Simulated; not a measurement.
# Cs2Cu4Br6, PBE: a self-consistent calculation at fixed positions

Program: an electronic-structure code (development build), plane waves with its own PAW datasets. The cell is strained, with displaced atoms. It was generated, and needn't be a real material.

## Input

Lengths are in Å, energies in eV and positions fractional. Keys for the starting density, mixing and convergence are left out.

```yaml
crystal:
  lattice:
    - [5.099238, 6.230267, 0.113365]
    - [4.970781, -6.127574, -0.012509]
    - [-0.059394, -0.05926, -6.030389]
  atoms:
    - { symbol: Cs, position: [0.694459, 0.287442, 0.753668] }
    - { symbol: Cs, position: [0.335146, 0.681202, 0.257781] }
    - { symbol: Cu, position: [0.847947, 0.871782, 0.042638] }
    - { symbol: Cu, position: [0.190082, 0.160628, 0.485807] }
    - { symbol: Cu, position: [0.170289, 0.146277, 0.979708] }
    - { symbol: Cu, position: [0.80949, 0.81968, 0.479629] }
    - { symbol: Br, position: [0.134407, 0.889047, 0.765352] }
    - { symbol: Br, position: [0.881108, 0.135129, 0.230043] }
    - { symbol: Br, position: [0.598554, 0.79859, 0.768644] }
    - { symbol: Br, position: [0.417582, 0.176642, 0.237324] }
    - { symbol: Br, position: [0.834414, 0.596394, 0.253626] }
    - { symbol: Br, position: [0.170307, 0.424686, 0.72234] }
kpoints:
  mp_grid: { grid: [3, 3, 3], shift: [0.0, 0.5, 0.0] }
magnetization:
  spin_polarized: false
scf:
  occupations: { method: fermi_dirac }
  lower_state_search: "off"
hamiltonian:
  pseudopotentials: { kind: paw }
  xc: pbe
basis:
  ecutwfc: 420
```

## Result

- Free energy: -54550.3552 eV per cell, -4545.8629 eV per atom (its zero depends on the PAW datasets)
- Energy extrapolated to zero smearing: -54550.3551 eV per cell
- Valence electrons: 136
- k-points at the start of the run: 14
- Spin: not polarised

Electrons near each atom are the smooth valence density's integral over a sphere (radii in Å: Cs 1.40, Cu 1.40, Br 1.40). The spheres may overlap, only waves up to 11 Å⁻¹ are summed, and the values aren't ionic charges.

| Atom | Electrons |
|---|---|
| Cs 1 | 6.68 |
| Cs 2 | 6.68 |
| Cu 3 | 18.43 |
| Cu 4 | 18.28 |
| Cu 5 | 18.36 |
| Cu 6 | 18.40 |
| Br 7 | 6.09 |
| Br 8 | 6.08 |
| Br 9 | 6.12 |
| Br 10 | 6.15 |
| Br 11 | 6.17 |
| Br 12 | 6.08 |

Long-wave Fourier components of the smooth valence density, as its integral over the cell times exp(-iG·r), in electrons:

| h k l | d, Å | Re | Im |
|---|---|---|---|
| 1 0 0 | 7.883 | 30.5 | -0.52 |
| 0 1 0 | 7.728 | 38.8 | -0.34 |
| 1 -1 0 | 6.177 | 62.9 | -0.57 |
| 0 0 1 | 6.029 | 0.53 | -6.27 |
| 1 1 0 | 5.034 | -27.8 | -0.94 |
| 1 0 -1 | 4.854 | -1.80 | 2.06 |
| 0 1 -1 | 4.759 | 2.41 | 0.47 |
| 0 1 1 | 4.747 | 12.6 | -5.47 |
| 1 0 1 | 4.726 | 11.2 | -2.28 |
| 1 -1 -1 | 4.357 | 0.92 | 7.48 |
| 1 -1 1 | 4.272 | -1.56 | -5.01 |
| 2 0 0 | 3.941 | -44.3 | 2.39 |
| 1 1 -1 | 3.901 | 5.52 | -1.29 |
| 0 2 0 | 3.864 | -30.7 | -4.41 |

This state isn't known to be the ground state.
